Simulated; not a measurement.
# B8Co6Sc2, PBE: a self-consistent calculation at fixed positions

Program: an electronic-structure code (development build), plane waves with its own PAW datasets. The cell is a known structure type with other elements put in, then strained and with its atoms displaced. It was generated, and needn't be a real material.

## Input

Lengths are in Å, energies in eV and positions fractional. Keys for the starting density, mixing and convergence are left out.

```yaml
crystal:
  lattice:
    - [7.171505, -0.001266, -0.028863]
    - [-3.586849, 6.169352, 0.039535]
    - [-0.013113, 0.01317, 3.245892]
  atoms:
    - { symbol: B, position: [0.421234, 0.477499, 0.279602] }
    - { symbol: B, position: [0.957822, 0.39031, 0.725431] }
    - { symbol: B, position: [0.518034, 0.92807, 0.305372] }
    - { symbol: B, position: [0.612036, 0.547987, 0.681657] }
    - { symbol: B, position: [0.0398, 0.573776, 0.281252] }
    - { symbol: B, position: [0.475706, 0.050091, 0.765476] }
    - { symbol: Co, position: [0.084231, 0.325376, 0.238931] }
    - { symbol: Co, position: [0.766141, 0.081136, 0.75087] }
    - { symbol: Co, position: [0.692231, 0.794147, 0.240163] }
    - { symbol: Co, position: [0.918873, 0.687411, 0.724402] }
    - { symbol: Co, position: [0.266623, 0.943276, 0.249306] }
    - { symbol: Co, position: [0.343132, 0.268231, 0.740696] }
    - { symbol: Sc, position: [0.64561, 0.333673, 0.249434] }
    - { symbol: Sc, position: [0.337267, 0.648404, 0.751426] }
    - { symbol: B, position: [0.98768, 0.006184, 0.017891] }
    - { symbol: B, position: [0.998923, 0.993045, 0.513824] }
kpoints:
  mp_grid: { grid: [3, 3, 6], shift: [0.5, 0.5, 0.5] }
magnetization:
  spin_polarized: false
scf:
  occupations: { method: fermi_dirac }
  lower_state_search: "off"
hamiltonian:
  pseudopotentials: { kind: paw }
  xc: pbe
basis:
  ecutwfc: 420
```

## Result

- Free energy: -36281.1100 eV per cell, -2267.5694 eV per atom (its zero depends on the PAW datasets)
- Energy extrapolated to zero smearing: -36281.0316 eV per cell
- Valence electrons: 148
- k-points at the start of the run: 27
- Spin: not polarised

Electrons near each atom are the smooth valence density's integral over a sphere (radii in Å: B 1.15, Co 1.39, Sc 1.40). The spheres may overlap, only waves up to 11 Å⁻¹ are summed, and the values aren't ionic charges.

| Atom | Electrons |
|---|---|
| B 1 | 3.32 |
| B 2 | 3.24 |
| B 3 | 3.39 |
| B 4 | 3.37 |
| B 5 | 3.10 |
| B 6 | 3.24 |
| Co 7 | 17.63 |
| Co 8 | 17.60 |
| Co 9 | 17.62 |
| Co 10 | 17.36 |
| Co 11 | 17.37 |
| Co 12 | 17.49 |
| Sc 13 | 10.22 |
| Sc 14 | 10.25 |
| B 15 | 3.45 |
| B 16 | 3.42 |

Long-wave Fourier components of the smooth valence density, as its integral over the cell times exp(-iG·r), in electrons:

| h k l | d, Å | Re | Im |
|---|---|---|---|
| 1 -1 0 | 6.201 | 9.49 | 3.52 |
| 1 0 0 | 6.199 | 2.97 | 1.35 |
| 0 1 0 | 6.169 | 7.94 | -2.49 |
| 2 -1 0 | 3.586 | -17.2 | 5.74 |
| 1 -2 0 | 3.568 | -16.5 | 0.49 |
| 1 1 0 | 3.567 | -20.3 | 7.52 |
| 0 0 1 | 3.246 | -2.89 | -0.19 |
| 2 -2 0 | 3.100 | -31.3 | 0.77 |
| 2 0 0 | 3.100 | -22.1 | 8.07 |
| 0 2 0 | 3.084 | -19.9 | 8.07 |
| 1 -1 -1 | 2.889 | -5.37 | 1.43 |
| 0 1 1 | 2.882 | 5.46 | -6.47 |
| 1 0 -1 | 2.879 | 6.19 | -1.12 |
| 1 0 1 | 2.872 | -6.96 | 0.47 |

This state isn't known to be the ground state.
